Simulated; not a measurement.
# Mn2Ge2S4Br2, PBE: a self-consistent calculation at fixed positions

Program: an electronic-structure code (development build), plane waves with its own PAW datasets. The cell is a known structure type with other elements put in, then strained and with its atoms displaced. It was generated, and needn't be a real material.

## Input

Lengths are in Å, energies in eV and positions fractional. Keys for the starting density, mixing and convergence are left out.

```yaml
crystal:
  lattice:
    - [0.009681, 3.574808, 0.021681]
    - [5.962751, -1.77148, -0.002572]
    - [0.145082, -0.053536, -9.131726]
  atoms:
    - { symbol: Mn, position: [0.032711, 0.008952, 0.499551] }
    - { symbol: Ge, position: [0.273616, 0.585606, 0.81237] }
    - { symbol: Ge, position: [0.727469, 0.40864, 0.188569] }
    - { symbol: S, position: [0.910376, 0.824737, 0.747931] }
    - { symbol: S, position: [0.058619, 0.160534, 0.238469] }
    - { symbol: Br, position: [0.349641, 0.721535, 0.42354] }
    - { symbol: Br, position: [0.650365, 0.275623, 0.577819] }
    - { symbol: S, position: [0.338764, 0.72229, 0.053451] }
    - { symbol: S, position: [0.664595, 0.287433, 0.932815] }
    - { symbol: Mn, position: [0.99528, 0.016855, 0.999821] }
kpoints:
  mp_grid: { grid: [5, 3, 2], shift: [0.0, 0.0, 0.5] }
magnetization:
  spin_polarized: false
scf:
  occupations: { method: fermi_dirac }
  lower_state_search: "off"
hamiltonian:
  pseudopotentials: { kind: paw }
  xc: pbe
basis:
  ecutwfc: 420
```

## Result

- Free energy: -25563.6500 eV per cell, -2556.3650 eV per atom (its zero depends on the PAW datasets)
- Energy extrapolated to zero smearing: -25563.4293 eV per cell
- Valence electrons: 96
- k-points at the start of the run: 15
- Spin: not polarised

Electrons near each atom are the smooth valence density's integral over a sphere (radii in Å: Mn 1.40, Ge 1.40, S 1.32, Br 1.40). The spheres may overlap, only waves up to 11 Å⁻¹ are summed, and the values aren't ionic charges.

| Atom | Electrons |
|---|---|
| Mn 1 | 14.31 |
| Ge 2 | 12.92 |
| Ge 3 | 12.83 |
| S 4 | 5.37 |
| S 5 | 5.44 |
| Br 6 | 6.06 |
| Br 7 | 6.08 |
| S 8 | 5.30 |
| S 9 | 5.32 |
| Mn 10 | 14.36 |

Long-wave Fourier components of the smooth valence density, as its integral over the cell times exp(-iG·r), in electrons:

| h k l | d, Å | Re | Im |
|---|---|---|---|
| 0 0 1 | 9.131 | 9.32 | 0.45 |
| 0 1 0 | 5.967 | 6.65 | -2.25 |
| 0 1 1 | 5.029 | -19.1 | -1.59 |
| 0 1 -1 | 4.962 | 3.67 | -0.20 |
| 0 0 2 | 4.566 | 11.8 | -0.05 |
| 0 1 2 | 3.652 | 20.9 | -2.02 |
| 0 1 -2 | 3.601 | 40.1 | -0.59 |
| 1 0 0 | 3.429 | 17.3 | -1.39 |
| 1 -1 0 | 3.419 | 9.63 | 0.28 |
| 1 -1 -1 | 3.219 | 7.28 | 2.95 |
| 1 0 -1 | 3.218 | -11.6 | 2.78 |
| 1 0 1 | 3.203 | 11.3 | 1.92 |
| 1 -1 1 | 3.186 | -12.9 | 3.61 |
| 0 0 3 | 3.044 | -16.7 | 0.31 |

This state isn't known to be the ground state.
